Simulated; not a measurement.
# Dy2H6O6, a composed functional: a self-consistent calculation at fixed positions

Program: an electronic-structure code (development build), plane waves with its own PAW datasets. The cell matches entry 4031385 of the Crystallography Open Database, at 0.996 times its volume per atom.

## Input

Lengths are in Å, energies in eV and positions fractional. Keys for the starting density, mixing and convergence are left out.

```yaml
crystal:
  lattice:
    - [6.276972, 0.0, 0.0]
    - [-3.138486, 5.436022, 0.0]
    - [0.0, 0.0, 3.571863]
  atoms:
    - { symbol: Dy, position: [0.33333, 0.66667, 0.25] }
    - { symbol: Dy, position: [0.66666, 0.33333, 0.75] }
    - { symbol: H, position: [0.29, 0.15, 0.25] }
    - { symbol: H, position: [0.14, 0.29, 0.75] }
    - { symbol: H, position: [0.85, 0.14, 0.25] }
    - { symbol: H, position: [0.71, 0.85, 0.75] }
    - { symbol: H, position: [0.86, 0.71, 0.25] }
    - { symbol: H, position: [0.15, 0.86, 0.75] }
    - { symbol: O, position: [0.3947, 0.3109, 0.25] }
    - { symbol: O, position: [0.0838, 0.3947, 0.75] }
    - { symbol: O, position: [0.6891, 0.0838, 0.25] }
    - { symbol: O, position: [0.6053, 0.6891, 0.75] }
    - { symbol: O, position: [0.9162, 0.6053, 0.25] }
    - { symbol: O, position: [0.3109, 0.9162, 0.75] }
kpoints:
  mp_grid: { grid: [4, 4, 5], shift: [0.0, 0.0, 0.0] }
magnetization:
  spin_polarized: false
scf:
  occupations: { method: fermi_dirac }
  lower_state_search: "off"
hamiltonian:
  pseudopotentials: { kind: paw }
  xc: { exchange: pbe, correlation: lyp }
basis:
  ecutwfc: 420
```

## Result

- Free energy: -24698.6206 eV per cell, -1764.1872 eV per atom (its zero depends on the PAW datasets)
- Energy extrapolated to zero smearing: -24698.0153 eV per cell
- Valence electrons: 82
- k-points at the start of the run: 12
- Spin: not polarised

Electrons near each atom are the smooth valence density's integral over a sphere (radii in Å: Dy 1.40, H 0.66, O 0.95). The spheres may overlap, only waves up to 11 Å⁻¹ are summed, and the values aren't ionic charges.

| Atom | Electrons |
|---|---|
| Dy 1 | 17.79 |
| Dy 2 | 17.79 |
| H 3 | 1.30 |
| H 4 | 1.30 |
| H 5 | 1.30 |
| H 6 | 1.30 |
| H 7 | 1.30 |
| H 8 | 1.30 |
| O 9 | 5.95 |
| O 10 | 5.95 |
| O 11 | 5.95 |
| O 12 | 5.95 |
| O 13 | 5.95 |
| O 14 | 5.95 |

Long-wave Fourier components of the smooth valence density, as its integral over the cell times exp(-iG·r), in electrons:

| h k l | d, Å | Re | Im |
|---|---|---|---|
| 0 1 0 | 5.436 | -18.7 | 0.00 |
| 1 0 0 | 5.436 | -18.7 | 0.00 |
| 1 -1 0 | 5.436 | -18.7 | 0.00 |
| 1 1 0 | 3.139 | 14.5 | 0.00 |
| 1 -2 0 | 3.139 | 14.5 | 0.00 |
| 2 -1 0 | 3.139 | 14.5 | 0.00 |
| 0 1 1 | 2.985 | 13.7 | 0.00 |
| 0 1 -1 | 2.985 | -13.7 | 0.00 |
| 1 0 1 | 2.985 | -13.7 | 0.00 |
| 1 0 -1 | 2.985 | 13.7 | 0.00 |
| 1 -1 1 | 2.985 | 13.7 | 0.00 |
| 1 -1 -1 | 2.985 | -13.7 | 0.00 |
| 0 2 0 | 2.718 | -13.0 | 0.00 |
| 2 0 0 | 2.718 | -13.0 | 0.00 |

A later search on this cell and these settings reached a state 2.5 meV per atom lower, so the state above isn't the ground state.
